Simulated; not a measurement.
# Cs2, PBEsol: a self-consistent calculation at fixed positions

Program: an electronic-structure code (development build), plane waves with its own PAW datasets. The system is an isolated atom, molecule or cluster in a periodic box.

## Input

Lengths are in Å, energies in eV and positions fractional. Keys for the starting density, mixing and convergence are left out.

```yaml
crystal:
  lattice:
    - [10.520947, 0.0, 0.0]
    - [0.0, 13.867346, 0.0]
    - [0.0, 0.0, 11.382444]
  atoms:
    - { symbol: Cs, position: [0.980345, 0.556622, 0.134784] }
    - { symbol: Cs, position: [0.079292, 0.265861, 0.041343] }
kpoints:
  mp_grid: { grid: [1, 1, 1], shift: [0.0, 0.0, 0.0] }
magnetization:
  spin_polarized: false
scf:
  occupations: { method: gaussian, width: 0.0795 }
  lower_state_search: "off"
hamiltonian:
  pseudopotentials: { kind: paw }
  xc: pbesol
basis:
  ecutwfc: 420
```

## Result

- Free energy: -11170.6136 eV per cell, -5585.3068 eV per atom (its zero depends on the PAW datasets)
- Energy extrapolated to zero smearing: -11170.6136 eV per cell
- Valence electrons: 18
- k-points at the start of the run: 1
- Spin: not polarised

Electrons near each atom are the smooth valence density's integral over a sphere (radii in Å: Cs 1.40). The spheres may overlap, only waves up to 11 Å⁻¹ are summed, and the values aren't ionic charges.

| Atom | Electrons |
|---|---|
| Cs 1 | 6.65 |
| Cs 2 | 6.65 |

Long-wave Fourier components of the smooth valence density, as its integral over the cell times exp(-iG·r), in electrons:

| h k l | d, Å | Re | Im |
|---|---|---|---|
| 0 1 0 | 13.867 | -8.83 | -5.51 |
| 0 0 1 | 11.382 | 13.2 | -8.16 |
| 1 0 0 | 10.521 | 14.9 | -2.82 |
| 0 1 1 | 8.798 | -5.60 | -0.02 |
| 0 1 -1 | 8.798 | -5.50 | -11.1 |
| 1 1 0 | 8.382 | -11.5 | -4.46 |
| 1 -1 0 | 8.382 | -3.86 | 3.56 |
| 1 0 1 | 7.726 | 10.7 | -9.80 |
| 1 0 -1 | 7.726 | 11.2 | 4.29 |
| 0 2 0 | 6.934 | -1.40 | -2.87 |
| 1 1 1 | 6.749 | -8.46 | 1.56 |
| 1 1 -1 | 6.749 | -7.88 | -10.4 |
| 1 -1 1 | 6.749 | -2.22 | 7.93 |
| 1 -1 -1 | 6.749 | -0.87 | 0.17 |

This state isn't known to be the ground state.
